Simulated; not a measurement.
# Pd4In4Eu4, PBEsol: a self-consistent calculation at fixed positions

Program: an electronic-structure code (development build), plane waves with its own PAW datasets. The cell is strained, with displaced atoms. It was generated, and needn't be a real material.

## Input

Lengths are in Å, energies in eV and positions fractional. Keys for the starting density, mixing and convergence are left out.

```yaml
crystal:
  lattice:
    - [7.12683, -0.069247, 0.019885]
    - [-0.041359, 4.34032, -0.023462]
    - [0.022692, -0.044828, 8.205741]
  atoms:
    - { symbol: Pd, position: [0.11969, 0.26141, 0.049592] }
    - { symbol: Pd, position: [0.350346, 0.772026, 0.577433] }
    - { symbol: Pd, position: [0.631478, 0.26434, 0.412842] }
    - { symbol: Pd, position: [0.834319, 0.803029, 0.982111] }
    - { symbol: In, position: [0.24547, 0.264193, 0.370086] }
    - { symbol: In, position: [0.201053, 0.734697, 0.893912] }
    - { symbol: In, position: [0.762448, 0.269644, 0.135033] }
    - { symbol: In, position: [0.714965, 0.748594, 0.615275] }
    - { symbol: Eu, position: [0.063196, 0.259296, 0.691017] }
    - { symbol: Eu, position: [0.468928, 0.750213, 0.177472] }
    - { symbol: Eu, position: [0.535917, 0.253791, 0.789569] }
    - { symbol: Eu, position: [0.959068, 0.747815, 0.296392] }
kpoints:
  mp_grid: { grid: [3, 4, 3], shift: [0.0, 0.0, 0.0] }
magnetization:
  spin_polarized: false
scf:
  occupations: { method: fermi_dirac }
  lower_state_search: "off"
hamiltonian:
  pseudopotentials: { kind: paw }
  xc: pbesol
basis:
  ecutwfc: 420
```

## Result

- Free energy: -84365.7012 eV per cell, -7030.4751 eV per atom (its zero depends on the PAW datasets)
- Energy extrapolated to zero smearing: -84364.0160 eV per cell
- Valence electrons: 192
- k-points at the start of the run: 19
- Spin: not polarised

Electrons near each atom are the smooth valence density's integral over a sphere (radii in Å: Pd 1.40, In 1.40, Eu 1.40). The spheres may overlap, only waves up to 11 Å⁻¹ are summed, and the values aren't ionic charges.

| Atom | Electrons |
|---|---|
| Pd 1 | 17.47 |
| Pd 2 | 17.32 |
| Pd 3 | 17.39 |
| Pd 4 | 17.47 |
| In 5 | 11.72 |
| In 6 | 11.85 |
| In 7 | 12.04 |
| In 8 | 11.71 |
| Eu 9 | 14.86 |
| Eu 10 | 14.83 |
| Eu 11 | 14.83 |
| Eu 12 | 14.91 |

Long-wave Fourier components of the smooth valence density, as its integral over the cell times exp(-iG·r), in electrons:

| h k l | d, Å | Re | Im |
|---|---|---|---|
| 0 0 1 | 8.205 | 4.22 | -5.86 |
| 1 0 0 | 7.126 | 0.70 | 0.47 |
| 1 0 1 | 5.395 | 32.5 | 0.01 |
| 1 0 -1 | 5.366 | 13.1 | 7.25 |
| 0 1 0 | 4.340 | 0.09 | -0.74 |
| 0 0 2 | 4.103 | 4.21 | -9.70 |
| 0 1 -1 | 3.853 | 2.90 | 0.77 |
| 0 1 1 | 3.819 | 1.71 | 5.61 |
| 1 -1 0 | 3.738 | 2.77 | 4.61 |
| 1 1 0 | 3.675 | -2.00 | 0.74 |
| 1 0 2 | 3.564 | 7.11 | 1.50 |
| 2 0 0 | 3.563 | -5.36 | -13.2 |
| 1 0 -2 | 3.547 | 4.55 | -0.15 |
| 1 -1 1 | 3.418 | 6.28 | 6.87 |

This state isn't known to be the ground state.
